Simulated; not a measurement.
# Tl2Cl2, r2SCAN: a self-consistent calculation at fixed positions

Program: an electronic-structure code (development build), plane waves with its own PAW datasets. The cell is strained, with displaced atoms. It was generated, and needn't be a real material.

## Input

Lengths are in Å, energies in eV and positions fractional. Keys for the starting density, mixing and convergence are left out.

```yaml
crystal:
  lattice:
    - [3.775782, -0.084196, -3.884871]
    - [-0.03679, 3.846397, 0.047406]
    - [3.744339, 0.010617, 3.853428]
  atoms:
    - { symbol: Tl, position: [0.926895, 0.970642, 0.988859] }
    - { symbol: Tl, position: [0.494836, 0.06287, 0.467147] }
    - { symbol: Cl, position: [0.017183, 0.518137, 0.538388] }
    - { symbol: Cl, position: [0.499559, 0.509536, 0.993602] }
kpoints:
  mp_grid: { grid: [4, 5, 4], shift: [0.0, 0.0, 0.0] }
magnetization:
  spin_polarized: false
scf:
  occupations: { method: fermi_dirac, width: 0.0356 }
  lower_state_search: "off"
hamiltonian:
  pseudopotentials: { kind: paw }
  xc: r2scan
basis:
  ecutwfc: 500
```

## Result

- Free energy: -25088.7612 eV per cell, -6272.1903 eV per atom (its zero depends on the PAW datasets)
- Energy extrapolated to zero smearing: -25088.7612 eV per cell
- Valence electrons: 40
- k-points at the start of the run: 42
- Spin: not polarised

Electrons near each atom are the smooth valence density's integral over a sphere (radii in Å: Tl 1.40, Cl 1.28). The spheres may overlap, only waves up to 11 Å⁻¹ are summed, and the values aren't ionic charges.

| Atom | Electrons |
|---|---|
| Tl 1 | 11.16 |
| Tl 2 | 11.13 |
| Cl 3 | 6.19 |
| Cl 4 | 6.20 |

Long-wave Fourier components of the smooth valence density, as the integral over the cell of the density times exp(-iG·r), in electrons:

| h k l | d, Å | Re | Im |
|---|---|---|---|
| 1 0 0 | 5.413 | -1.05 | 3.60 |
| 0 0 1 | 5.371 | 0.36 | 0.20 |
| 1 0 -1 | 3.868 | 7.05 | 1.32 |
| 0 1 0 | 3.845 | 7.01 | -0.92 |
| 1 0 1 | 3.759 | 6.60 | 7.59 |
| 1 -1 0 | 3.182 | 0.37 | -0.81 |
| 0 1 1 | 3.131 | -0.33 | 1.90 |
| 0 1 -1 | 3.122 | 1.20 | 5.73 |
| 1 1 0 | 3.090 | -0.86 | 7.37 |
| 1 -1 -1 | 2.761 | 18.5 | 3.51 |
| 1 -1 1 | 2.714 | 16.8 | 5.34 |
| 2 0 0 | 2.707 | 15.8 | 4.64 |
| 1 1 -1 | 2.694 | 16.3 | -0.22 |
| 0 0 2 | 2.685 | 17.2 | 2.13 |

This state isn't known to be the ground state.
